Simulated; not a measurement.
# EuSi2Ru2, r2SCAN: a self-consistent calculation at fixed positions

Program: an electronic-structure code (development build), plane waves with its own PAW datasets. The cell is a known structure type with other elements put in, then strained and with its atoms displaced. It was generated, and needn't be a real material.

## Input

Lengths are in Å, energies in eV and positions fractional. Keys for the starting density, mixing and convergence are left out.

```yaml
crystal:
  lattice:
    - [-0.01717, 4.045549, -0.01561]
    - [4.102671, -0.01717, -0.030837]
    - [2.081005, 2.033555, -5.134888]
  atoms:
    - { symbol: Eu, position: [0.006448, 0.984216, 0.008236], spin: 7.0 }
    - { symbol: Si, position: [0.373192, 0.364265, 0.265252] }
    - { symbol: Si, position: [0.62564, 0.609991, 0.753977] }
    - { symbol: Ru, position: [0.751424, 0.247716, 0.505659], spin: 2.0 }
    - { symbol: Ru, position: [0.245398, 0.762601, 0.49896], spin: 2.0 }
kpoints:
  mp_grid: { grid: [5, 5, 4], shift: [0.5, 0.5, 0.5] }
magnetization:
  spin_polarized: true
  magnetic_field: 15.93
scf:
  occupations: { method: fermi_dirac }
hamiltonian:
  pseudopotentials: { kind: paw }
  xc: r2scan
basis:
  ecutwfc: 500
```

## Result

- Free energy: -21843.6532 eV per cell, -4368.7306 eV per atom (its zero depends on the PAW datasets)
- Energy extrapolated to zero smearing: -21843.5694 eV per cell
- Valence electrons: 57
- k-points at the start of the run: 50
- Spin: collinear
- Total spin moment of the cell: about 6.9 μB

Electrons near each atom are the smooth valence density's integral over a sphere (radii in Å: Eu 1.40, Si 1.40, Ru 1.40). The spheres may overlap, only waves up to 11 Å⁻¹ are summed, and the values aren't ionic charges. The spin moments are the program's own, from other spheres that don't overlap.

| Atom | Electrons | Spin moment, μB |
|---|---|---|
| Eu 1 | 14.82 | 6.65 |
| Si 2 | 4.01 | -0.01 |
| Si 3 | 3.87 | 0.00 |
| Ru 4 | 15.48 | -0.02 |
| Ru 5 | 15.48 | -0.01 |

Long-wave Fourier components of the smooth valence density, as the integral over the cell of the density times exp(-iG·r), in electrons:

| h k l | d, Å | Re | Im |
|---|---|---|---|
| 0 0 1 | 5.111 | -13.4 | -0.31 |
| 0 1 1 | 3.827 | 8.57 | 0.54 |
| 0 1 0 | 3.787 | 10.0 | 0.91 |
| 1 0 1 | 3.772 | 8.10 | -0.92 |
| 1 0 0 | 3.752 | 9.43 | -0.48 |
| 1 -1 0 | 2.893 | -7.43 | -2.28 |
| 1 1 1 | 2.868 | -7.36 | 0.81 |
| 0 1 2 | 2.641 | 9.76 | -0.08 |
| 1 0 2 | 2.616 | 10.5 | -1.36 |
| 0 1 -1 | 2.602 | 8.18 | 1.43 |
| 1 0 -1 | 2.596 | 9.43 | 0.15 |
| 0 0 2 | 2.556 | 23.2 | -1.16 |
| 1 -1 -1 | 2.523 | 24.1 | 0.22 |
| 1 1 2 | 2.518 | 24.1 | -1.19 |

This state isn't known to be the ground state.
